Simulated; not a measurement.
# ZnO4C4H4, r2SCAN: a self-consistent calculation at fixed positions

Program: an electronic-structure code (development build), plane waves with its own PAW datasets. The cell is strained, with displaced atoms. It was generated, and needn't be a real material.

## Input

Lengths are in Å, energies in eV and positions fractional. Keys for the starting density, mixing and convergence are left out.

```yaml
crystal:
  lattice:
    - [3.769015, 2.957201, -0.08151]
    - [3.733359, -2.912008, -0.031319]
    - [2.051719, 0.06156, -5.860792]
  atoms:
    - { symbol: Zn, position: [0.995288, 0.981325, 0.015837] }
    - { symbol: O, position: [0.823, 0.189049, 0.74098] }
    - { symbol: O, position: [0.81618, 0.184882, 0.258995] }
    - { symbol: C, position: [0.385149, 0.387096, 0.595835] }
    - { symbol: C, position: [0.561357, 0.64706, 0.413404] }
    - { symbol: H, position: [0.208773, 0.540406, 0.675236] }
    - { symbol: H, position: [0.459656, 0.777174, 0.339082] }
    - { symbol: H, position: [0.313902, 0.282333, 0.491593] }
    - { symbol: H, position: [0.707541, 0.681274, 0.478781] }
    - { symbol: C, position: [0.533626, 0.199334, 0.753204] }
    - { symbol: C, position: [0.796615, 0.46544, 0.24272] }
    - { symbol: O, position: [0.407394, 0.003403, 0.909921] }
    - { symbol: O, position: [0.005878, 0.592441, 0.074744] }
kpoints:
  mp_grid: { grid: [4, 4, 3], shift: [0.0, 0.0, 0.0] }
magnetization:
  spin_polarized: false
scf:
  occupations: { method: fermi_dirac }
  lower_state_search: "off"
hamiltonian:
  pseudopotentials: { kind: paw }
  xc: r2scan
basis:
  ecutwfc: 500
```

## Result

- Free energy: -6666.1766 eV per cell, -512.7828 eV per atom (its zero depends on the PAW datasets)
- Energy extrapolated to zero smearing: -6666.1766 eV per cell
- Valence electrons: 56
- k-points at the start of the run: 26
- Spin: not polarised

Electrons near each atom are the smooth valence density's integral over a sphere (radii in Å: Zn 1.40, O 0.95, C 1.06, H 0.66). The spheres may overlap, only waves up to 11 Å⁻¹ are summed, and the values aren't ionic charges.

| Atom | Electrons |
|---|---|
| Zn 1 | 12.28 |
| O 2 | 5.86 |
| O 3 | 5.97 |
| C 4 | 4.82 |
| C 5 | 4.92 |
| H 6 | 0.89 |
| H 7 | 1.32 |
| H 8 | 0.88 |
| H 9 | 1.05 |
| C 10 | 5.37 |
| C 11 | 5.07 |
| O 12 | 5.98 |
| O 13 | 5.93 |

Long-wave Fourier components of the smooth valence density, as its integral over the cell times exp(-iG·r), in electrons:

| h k l | d, Å | Re | Im |
|---|---|---|---|
| 0 0 1 | 5.829 | 11.5 | -0.47 |
| 1 0 0 | 4.521 | 6.87 | 8.40 |
| 0 1 0 | 4.496 | 7.46 | -7.82 |
| 1 0 1 | 4.062 | 21.1 | -9.36 |
| 0 1 1 | 3.981 | 20.0 | 9.10 |
| 1 1 1 | 3.615 | -4.51 | 0.28 |
| 1 1 0 | 3.522 | 10.1 | 1.10 |
| 0 1 -1 | 3.249 | 6.83 | -2.24 |
| 1 0 -1 | 3.225 | 8.64 | 5.09 |
| 1 -1 0 | 2.934 | -1.87 | -0.17 |
| 0 0 2 | 2.914 | 2.47 | -1.10 |
| 1 0 2 | 2.761 | 4.38 | -19.7 |
| 1 1 2 | 2.760 | 4.69 | -0.24 |
| 0 1 2 | 2.716 | 2.92 | 18.0 |

This state isn't known to be the ground state.
